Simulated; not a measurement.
# Te4Tm4, PBE: a self-consistent calculation at fixed positions

Program: an electronic-structure code (development build), plane waves with its own PAW datasets. The cell is strained, with displaced atoms. It was generated, and needn't be a real material.

## Input

Lengths are in Å, energies in eV and positions fractional. Keys for the starting density, mixing and convergence are left out.

```yaml
crystal:
  lattice:
    - [-6.22767, -0.023899, -0.003392]
    - [0.003392, -0.005644, 6.226559]
    - [3.13943, 6.248652, 3.109331]
  atoms:
    - { symbol: Te, position: [0.009527, 0.026178, 0.954255] }
    - { symbol: Te, position: [0.45826, 0.568265, 0.007049] }
    - { symbol: Te, position: [0.742676, 0.757801, 0.508029] }
    - { symbol: Te, position: [0.228306, 0.206492, 0.507651] }
    - { symbol: Tm, position: [0.738666, 0.303033, 0.481032] }
    - { symbol: Tm, position: [0.261477, 0.66476, 0.540717] }
    - { symbol: Tm, position: [0.982535, 0.525441, 0.97287] }
    - { symbol: Tm, position: [0.494474, 0.015059, 0.994843] }
kpoints:
  mp_grid: { grid: [3, 3, 3], shift: [0.5, 0.5, 0.5] }
magnetization:
  spin_polarized: true
scf:
  occupations: { method: fermi_dirac }
hamiltonian:
  pseudopotentials: { kind: paw }
  xc: pbe
basis:
  ecutwfc: 420
```

## Result

- Free energy: -79577.1915 eV per cell, -9947.1489 eV per atom (its zero depends on the PAW datasets)
- Energy extrapolated to zero smearing: -79576.7470 eV per cell
- Valence electrons: 156
- k-points at the start of the run: 14
- Spin: collinear
- Total spin moment of the cell: about 4.5 μB

Electrons near each atom are the smooth valence density's integral over a sphere (radii in Å: Te 1.40, Tm 1.40). The spheres may overlap, only waves up to 11 Å⁻¹ are summed, and the values aren't ionic charges. The spin moments are the program's own, from other spheres that don't overlap.

| Atom | Electrons | Spin moment, μB |
|---|---|---|
| Te 1 | 14.28 | 0.00 |
| Te 2 | 14.34 | 0.00 |
| Te 3 | 14.30 | 0.00 |
| Te 4 | 14.27 | 0.00 |
| Tm 5 | 20.90 | 1.18 |
| Tm 6 | 20.84 | 1.14 |
| Tm 7 | 20.90 | 1.17 |
| Tm 8 | 20.93 | 1.16 |

Long-wave Fourier components of the smooth valence density, as the integral over the cell of the density times exp(-iG·r), in electrons:

| h k l | d, Å | Re | Im |
|---|---|---|---|
| 0 0 1 | 6.239 | -0.03 | 11.7 |
| 1 0 -1 | 5.589 | -6.01 | -10.5 |
| 0 1 0 | 5.575 | -11.3 | 3.46 |
| 0 1 1 | 5.567 | 6.84 | 6.45 |
| 1 0 0 | 5.555 | -1.31 | -2.70 |
| 1 -1 -1 | 4.406 | -4.93 | 0.50 |
| 1 1 0 | 4.401 | -2.04 | -4.08 |
| 1 1 -1 | 3.608 | -22.2 | -0.93 |
| 1 -1 -2 | 3.606 | -29.8 | 3.37 |
| 1 -1 0 | 3.592 | -23.1 | 3.87 |
| 1 1 1 | 3.585 | -26.0 | -1.03 |
| 1 0 -2 | 3.471 | 9.13 | -11.8 |
| 0 1 -1 | 3.462 | 16.8 | 5.57 |
| 0 1 2 | 3.456 | 2.21 | 6.02 |

This state isn't known to be the ground state. An open f shell has many self-consistent states, and a run often ends in a higher one.
